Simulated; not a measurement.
# Si2Ag2Sr, r2SCAN: a self-consistent calculation at fixed positions

Program: an electronic-structure code (development build), plane waves with its own PAW datasets. The cell matches entry 7209362 of the Crystallography Open Database, at 0.988 times its volume per atom.

## Input

Lengths are in Å, energies in eV and positions fractional. Keys for the starting density, mixing and convergence are left out.

```yaml
crystal:
  lattice:
    - [0.0, 4.361834, 0.0]
    - [4.361834, 0.0, 0.0]
    - [2.180917, 2.180917, -5.218267]
  atoms:
    - { symbol: Si, position: [0.389, 0.389, 0.222] }
    - { symbol: Si, position: [0.611, 0.611, 0.778] }
    - { symbol: Ag, position: [0.75, 0.25, 0.5] }
    - { symbol: Ag, position: [0.25, 0.75, 0.5] }
    - { symbol: Sr, position: [0.0, 0.0, 0.0] }
kpoints:
  mp_grid: { grid: [5, 5, 4], shift: [0.0, 0.0, 0.5] }
magnetization:
  spin_polarized: false
scf:
  occupations: { method: fermi_dirac }
  lower_state_search: "off"
hamiltonian:
  pseudopotentials: { kind: paw }
  xc: r2scan
basis:
  ecutwfc: 500
```

## Result

- Free energy: -20042.6866 eV per cell, -4008.5373 eV per atom (its zero depends on the PAW datasets)
- Energy extrapolated to zero smearing: -20042.6620 eV per cell
- Valence electrons: 56
- k-points at the start of the run: 30
- Spin: not polarised

Electrons near each atom are the smooth valence density's integral over a sphere (radii in Å: Si 1.40, Ag 1.40, Sr 1.40). The spheres may overlap, only waves up to 11 Å⁻¹ are summed, and the values aren't ionic charges.

| Atom | Electrons |
|---|---|
| Si 1 | 3.43 |
| Si 2 | 3.43 |
| Ag 3 | 18.22 |
| Ag 4 | 18.22 |
| Sr 5 | 8.07 |

Long-wave Fourier components of the smooth valence density, as its integral over the cell times exp(-iG·r), in electrons:

| h k l | d, Å | Re | Im |
|---|---|---|---|
| 0 0 1 | 5.218 | -24.5 | 0.00 |
| 0 1 0 | 4.024 | 3.09 | 0.00 |
| 0 1 1 | 4.024 | 3.09 | 0.00 |
| 1 0 0 | 4.024 | 3.09 | 0.00 |
| 1 0 1 | 4.024 | 3.09 | 0.00 |
| 1 1 1 | 3.084 | -18.7 | 0.00 |
| 1 -1 0 | 3.084 | -18.7 | 0.00 |
| 0 1 2 | 2.720 | 4.78 | 0.00 |
| 0 1 -1 | 2.720 | 4.78 | 0.00 |
| 1 0 2 | 2.720 | 4.78 | 0.00 |
| 1 0 -1 | 2.720 | 4.78 | 0.00 |
| 1 1 0 | 2.655 | 27.1 | 0.00 |
| 1 1 2 | 2.655 | 27.1 | 0.00 |
| 1 -1 1 | 2.655 | 27.1 | 0.00 |

This state isn't known to be the ground state.
